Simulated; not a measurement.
# Lu2Co2O8, r2SCAN: a self-consistent calculation at fixed positions

Program: an electronic-structure code (development build), plane waves with its own PAW datasets. The cell is a known structure type with other elements put in, at an estimated volume. It was generated, and needn't be a real material.

## Input

Lengths are in Å, energies in eV and positions fractional. Keys for the starting density, mixing and convergence are left out.

```yaml
crystal:
  lattice:
    - [-3.51317065, 3.51317065, 3.13903532]
    - [3.51317065, -3.51317065, 3.13903532]
    - [3.51317065, 3.51317065, -3.13903532]
  atoms:
    - { symbol: Lu, position: [0.875, 0.125, 0.75] }
    - { symbol: Lu, position: [0.125, 0.875, 0.25] }
    - { symbol: Co, position: [0.625, 0.375, 0.25] }
    - { symbol: Co, position: [0.375, 0.625, 0.75] }
    - { symbol: O, position: [0.6467, 0.2088, 0.4379] }
    - { symbol: O, position: [0.2088, 0.2709, 0.5621] }
    - { symbol: O, position: [0.2709, 0.2088, 0.0621] }
    - { symbol: O, position: [0.2088, 0.6467, 0.9379] }
    - { symbol: O, position: [0.3533, 0.7912, 0.5621] }
    - { symbol: O, position: [0.7912, 0.3533, 0.0621] }
    - { symbol: O, position: [0.7291, 0.7912, 0.9379] }
    - { symbol: O, position: [0.7912, 0.7291, 0.4379] }
kpoints:
  mp_grid: { grid: [4, 4, 4], shift: [0.0, 0.0, 0.0] }
magnetization:
  spin_polarized: false
scf:
  occupations: { method: tetrahedron }
  lower_state_search: "off"
hamiltonian:
  pseudopotentials: { kind: paw }
  xc: r2scan
basis:
  ecutwfc: 500
```

## Result

- Free energy: -44301.2632 eV per cell, -3691.7719 eV per atom (its zero depends on the PAW datasets)
- Valence electrons: 132
- k-points at the start of the run: 13
- Spin: not polarised

Electrons near each atom are the smooth valence density's integral over a sphere (radii in Å: Lu 1.40, Co 1.39, O 0.95). The spheres may overlap, only waves up to 11 Å⁻¹ are summed, and the values aren't ionic charges.

| Atom | Electrons |
|---|---|
| Lu 1 | 22.87 |
| Lu 2 | 22.87 |
| Co 3 | 19.21 |
| Co 4 | 19.21 |
| O 5 | 5.72 |
| O 6 | 5.72 |
| O 7 | 5.72 |
| O 8 | 5.72 |
| O 9 | 5.72 |
| O 10 | 5.72 |
| O 11 | 5.72 |
| O 12 | 5.72 |

Long-wave Fourier components of the smooth valence density, as its integral over the cell times exp(-iG·r), in electrons:

| h k l | d, Å | Re | Im |
|---|---|---|---|
| 0 1 0 | 4.681 | 6.37 | 0.00 |
| 0 1 -1 | 4.681 | -6.37 | 0.00 |
| 1 0 0 | 4.681 | 6.37 | 0.00 |
| 1 0 -1 | 4.681 | 6.37 | 0.00 |
| 1 -1 -1 | 3.513 | 69.0 | 0.00 |
| 1 -1 1 | 3.513 | -69.0 | 0.00 |
| 1 -2 0 | 2.810 | 2.79 | 0.00 |
| 0 1 1 | 2.810 | -2.79 | 0.00 |
| 0 1 -2 | 2.810 | 2.79 | 0.00 |
| 1 0 1 | 2.810 | 2.79 | 0.00 |
| 1 0 -2 | 2.810 | 2.79 | 0.00 |
| 1 -2 1 | 2.810 | 2.79 | 0.00 |
| 2 -1 0 | 2.810 | 2.79 | 0.00 |
| 2 -1 -1 | 2.810 | -2.79 | 0.00 |

This state isn't known to be the ground state.
